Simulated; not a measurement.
# Rh12B4Lu4, PBE: a self-consistent calculation at fixed positions

Program: an electronic-structure code (development build), plane waves with its own PAW datasets. The cell is a slab in vacuum. It was generated, and needn't be a real material.

## Input

Lengths are in Å, energies in eV and positions fractional. Keys for the starting density, mixing and convergence are left out.

```yaml
crystal:
  lattice:
    - [4.175562, 0.0, 0.0]
    - [-0.088707, -4.144025, 0.0]
    - [0.0, 0.0, 27.986033]
  atoms:
    - { symbol: Rh, position: [0.508769, 0.008322, 0.03905] }
    - { symbol: Rh, position: [0.539395, 0.052129, 0.19012] }
    - { symbol: Rh, position: [0.572405, 0.082872, 0.337869] }
    - { symbol: Rh, position: [0.618288, 0.129054, 0.488369] }
    - { symbol: Rh, position: [0.005183, 0.510134, 0.037131] }
    - { symbol: Rh, position: [0.049185, 0.554614, 0.189529] }
    - { symbol: Rh, position: [0.073503, 0.583864, 0.337993] }
    - { symbol: Rh, position: [0.126342, 0.613291, 0.488779] }
    - { symbol: Rh, position: [0.523024, 0.533951, 0.113358] }
    - { symbol: Rh, position: [0.566542, 0.567168, 0.263249] }
    - { symbol: Rh, position: [0.599494, 0.610985, 0.412939] }
    - { symbol: Rh, position: [0.643181, 0.649606, 0.562764] }
    - { symbol: B, position: [0.512686, 0.503976, 0.039111] }
    - { symbol: B, position: [0.551251, 0.551826, 0.188943] }
    - { symbol: B, position: [0.589021, 0.583141, 0.338069] }
    - { symbol: B, position: [0.61434, 0.613626, 0.490173] }
    - { symbol: Lu, position: [0.036157, 0.038197, 0.114154] }
    - { symbol: Lu, position: [0.078374, 0.064695, 0.264616] }
    - { symbol: Lu, position: [0.093146, 0.107725, 0.413148] }
    - { symbol: Lu, position: [0.134942, 0.138839, 0.564313] }
kpoints:
  mp_grid: { grid: [4, 4, 1], shift: [0.5, 0.0, 0.0] }
magnetization:
  spin_polarized: false
scf:
  occupations: { method: fermi_dirac }
  lower_state_search: "off"
hamiltonian:
  pseudopotentials: { kind: paw }
  xc: pbe
basis:
  ecutwfc: 420
```

## Result

- Free energy: -136399.1236 eV per cell, -6819.9562 eV per atom (its zero depends on the PAW datasets)
- Energy extrapolated to zero smearing: -136398.8948 eV per cell
- Valence electrons: 316
- k-points at the start of the run: 8
- Spin: not polarised

Electrons near each atom are the smooth valence density's integral over a sphere (radii in Å: Rh 1.40, B 1.15, Lu 1.40). The spheres may overlap, only waves up to 11 Å⁻¹ are summed, and the values aren't ionic charges.

| Atom | Electrons |
|---|---|
| Rh 1 | 16.32 |
| Rh 2 | 16.49 |
| Rh 3 | 16.50 |
| Rh 4 | 16.49 |
| Rh 5 | 16.28 |
| Rh 6 | 16.47 |
| Rh 7 | 16.50 |
| Rh 8 | 16.48 |
| Rh 9 | 16.43 |
| Rh 10 | 16.49 |
| Rh 11 | 16.43 |
| Rh 12 | 16.30 |
| B 13 | 3.25 |
| B 14 | 3.46 |
| B 15 | 3.48 |
| B 16 | 3.48 |
| Lu 17 | 22.95 |
| Lu 18 | 23.00 |
| Lu 19 | 22.97 |
| Lu 20 | 22.83 |

Long-wave Fourier components of the smooth valence density, as its integral over the cell times exp(-iG·r), in electrons:

| h k l | d, Å | Re | Im |
|---|---|---|---|
| 0 0 1 | 27.986 | -53.0 | -151 |
| 0 0 2 | 13.993 | 38.2 | -30.5 |
| 0 0 3 | 9.329 | -27.8 | -16.4 |
| 0 0 4 | 6.997 | 9.31 | -42.4 |
| 0 0 5 | 5.597 | -0.07 | -0.01 |
| 0 0 6 | 4.664 | -24.4 | -24.3 |
| 1 0 0 | 4.175 | 15.4 | -12.6 |
| 0 1 0 | 4.144 | 15.7 | -10.8 |
| 1 0 1 | 4.129 | -10.1 | -2.24 |
| 1 0 -1 | 4.129 | -0.40 | 11.4 |
| 0 1 1 | 4.099 | -6.83 | -1.98 |
| 0 1 -1 | 4.099 | -2.04 | 14.2 |
| 1 0 2 | 4.000 | -2.78 | -2.91 |
| 1 0 -2 | 4.000 | 3.36 | 2.72 |

This state isn't known to be the ground state.
